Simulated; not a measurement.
# Te2Zr4O6, LDA: a self-consistent calculation at fixed positions

Program: an electronic-structure code (development build), plane waves with its own PAW datasets. The cell is a known structure type with other elements put in, then strained and with its atoms displaced. It was generated, and needn't be a real material.

## Input

Lengths are in Å, energies in eV and positions fractional. Keys for the starting density, mixing and convergence are left out.

```yaml
crystal:
  lattice:
    - [0.107406, 5.677541, 0.022912]
    - [4.72515, -2.745619, -0.05299]
    - [0.055353, -0.026484, -6.357552]
  atoms:
    - { symbol: Te, position: [0.342331, 0.692782, 0.648991] }
    - { symbol: Te, position: [0.666287, 0.326198, 0.355512] }
    - { symbol: Zr, position: [0.657084, 0.321783, 0.87752] }
    - { symbol: Zr, position: [0.336238, 0.680188, 0.132513] }
    - { symbol: O, position: [0.771002, 0.547159, 0.550699] }
    - { symbol: O, position: [0.226088, 0.464122, 0.464509] }
    - { symbol: Zr, position: [0.997474, 0.999778, 0.507218] }
    - { symbol: Zr, position: [0.013937, 4.8e-05, 0.003914] }
    - { symbol: O, position: [0.191552, 0.800253, 0.78494] }
    - { symbol: O, position: [0.378293, 0.187755, 0.213438] }
    - { symbol: O, position: [0.8085, 0.19959, 0.225632] }
    - { symbol: O, position: [0.635101, 0.811439, 0.778853] }
kpoints:
  mp_grid: { grid: [4, 4, 3], shift: [0.5, 0.5, 0.0] }
magnetization:
  spin_polarized: false
scf:
  occupations: { method: fermi_dirac }
  lower_state_search: "off"
hamiltonian:
  pseudopotentials: { kind: paw }
  xc: lda
basis:
  ecutwfc: 420
```

## Result

- Free energy: -33275.1275 eV per cell, -2772.9273 eV per atom (its zero depends on the PAW datasets)
- Energy extrapolated to zero smearing: -33274.9851 eV per cell
- Valence electrons: 116
- k-points at the start of the run: 24
- Spin: not polarised

Electrons near each atom are the smooth valence density's integral over a sphere (radii in Å: Te 1.40, Zr 1.40, O 0.95). The spheres may overlap, only waves up to 11 Å⁻¹ are summed, and the values aren't ionic charges.

| Atom | Electrons |
|---|---|
| Te 1 | 17.53 |
| Te 2 | 17.30 |
| Zr 3 | 9.95 |
| Zr 4 | 9.95 |
| O 5 | 6.03 |
| O 6 | 6.06 |
| Zr 7 | 10.06 |
| Zr 8 | 10.14 |
| O 9 | 6.19 |
| O 10 | 5.92 |
| O 11 | 6.14 |
| O 12 | 5.92 |

Long-wave Fourier components of the smooth valence density, as its integral over the cell times exp(-iG·r), in electrons:

| h k l | d, Å | Re | Im |
|---|---|---|---|
| 0 0 1 | 6.357 | -9.18 | 0.50 |
| 1 0 0 | 4.963 | -6.95 | -0.15 |
| 1 -1 0 | 4.798 | -8.46 | -1.52 |
| 0 1 0 | 4.776 | -3.08 | 1.04 |
| 1 0 1 | 3.915 | 5.02 | -1.45 |
| 1 0 -1 | 3.909 | -5.96 | -1.26 |
| 1 -1 -1 | 3.860 | 6.10 | -2.06 |
| 0 1 1 | 3.851 | -13.7 | 0.09 |
| 1 -1 1 | 3.800 | -5.32 | -0.73 |
| 0 1 -1 | 3.786 | 36.3 | -1.28 |
| 0 0 2 | 3.178 | -1.93 | -1.31 |
| 2 -1 0 | 2.837 | 32.9 | 0.99 |
| 1 1 0 | 2.823 | 36.3 | -1.34 |
| 1 -2 0 | 2.732 | 35.6 | 0.89 |

This state isn't known to be the ground state.
